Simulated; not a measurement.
# EuSi2Al2, r2SCAN: a self-consistent calculation at fixed positions

Program: an electronic-structure code (development build), plane waves with its own PAW datasets. The cell is disordered. It was generated, and needn't be a real material.

## Input

Lengths are in Å, energies in eV and positions fractional. Keys for the starting density, mixing and convergence are left out.

```yaml
crystal:
  lattice:
    - [5.268518, 0.210167, 0.123764]
    - [-0.452188, 4.391326, 0.283108]
    - [0.333003, 0.115894, 4.813716]
  atoms:
    - { symbol: Eu, position: [0.141296, 0.483587, 0.152021] }
    - { symbol: Si, position: [0.545154, 0.134964, 0.42639] }
    - { symbol: Si, position: [0.501222, 0.617951, 0.632005] }
    - { symbol: Al, position: [0.966923, 0.924057, 0.573971] }
    - { symbol: Al, position: [0.66989, 0.181011, 0.916917] }
kpoints:
  mp_grid: { grid: [4, 4, 4], shift: [0.5, 0.5, 0.0] }
magnetization:
  spin_polarized: false
scf:
  occupations: { method: fermi_dirac }
  lower_state_search: standard
hamiltonian:
  pseudopotentials: { kind: paw }
  xc: r2scan
basis:
  ecutwfc: 500
```

## Result

- Free energy: -11131.2400 eV per cell, -2226.2480 eV per atom (its zero depends on the PAW datasets)
- Energy extrapolated to zero smearing: -11131.1537 eV per cell
- Valence electrons: 31
- k-points at the start of the run: 32
- Spin: not polarised

Electrons near each atom are the smooth valence density's integral over a sphere (radii in Å: Eu 1.40, Si 1.40, Al 1.40). The spheres may overlap, only waves up to 11 Å⁻¹ are summed, and the values aren't ionic charges.

| Atom | Electrons |
|---|---|
| Eu 1 | 14.74 |
| Si 2 | 3.49 |
| Si 3 | 3.39 |
| Al 4 | 2.03 |
| Al 5 | 2.17 |

Long-wave Fourier components of the smooth valence density, as its integral over the cell times exp(-iG·r), in electrons:

| h k l | d, Å | Re | Im |
|---|---|---|---|
| 1 0 0 | 5.239 | 4.24 | -7.86 |
| 0 0 1 | 4.787 | 3.59 | -8.43 |
| 0 1 0 | 4.399 | -10.8 | -2.15 |
| 1 0 1 | 3.722 | -2.02 | -11.1 |
| 1 -1 0 | 3.490 | -6.02 | 9.09 |
| 0 1 1 | 3.389 | -8.49 | 6.53 |
| 1 0 -1 | 3.372 | 12.0 | 1.06 |
| 1 1 0 | 3.260 | -5.82 | 8.61 |
| 0 1 -1 | 3.107 | -4.31 | -8.35 |
| 1 1 1 | 2.867 | 1.99 | 9.76 |
| 1 -1 -1 | 2.824 | -8.74 | -0.30 |
| 1 -1 1 | 2.816 | 2.36 | 9.27 |
| 2 0 0 | 2.619 | -0.49 | -8.60 |
| 1 1 -1 | 2.549 | -8.46 | -2.13 |

This state isn't known to be the ground state.
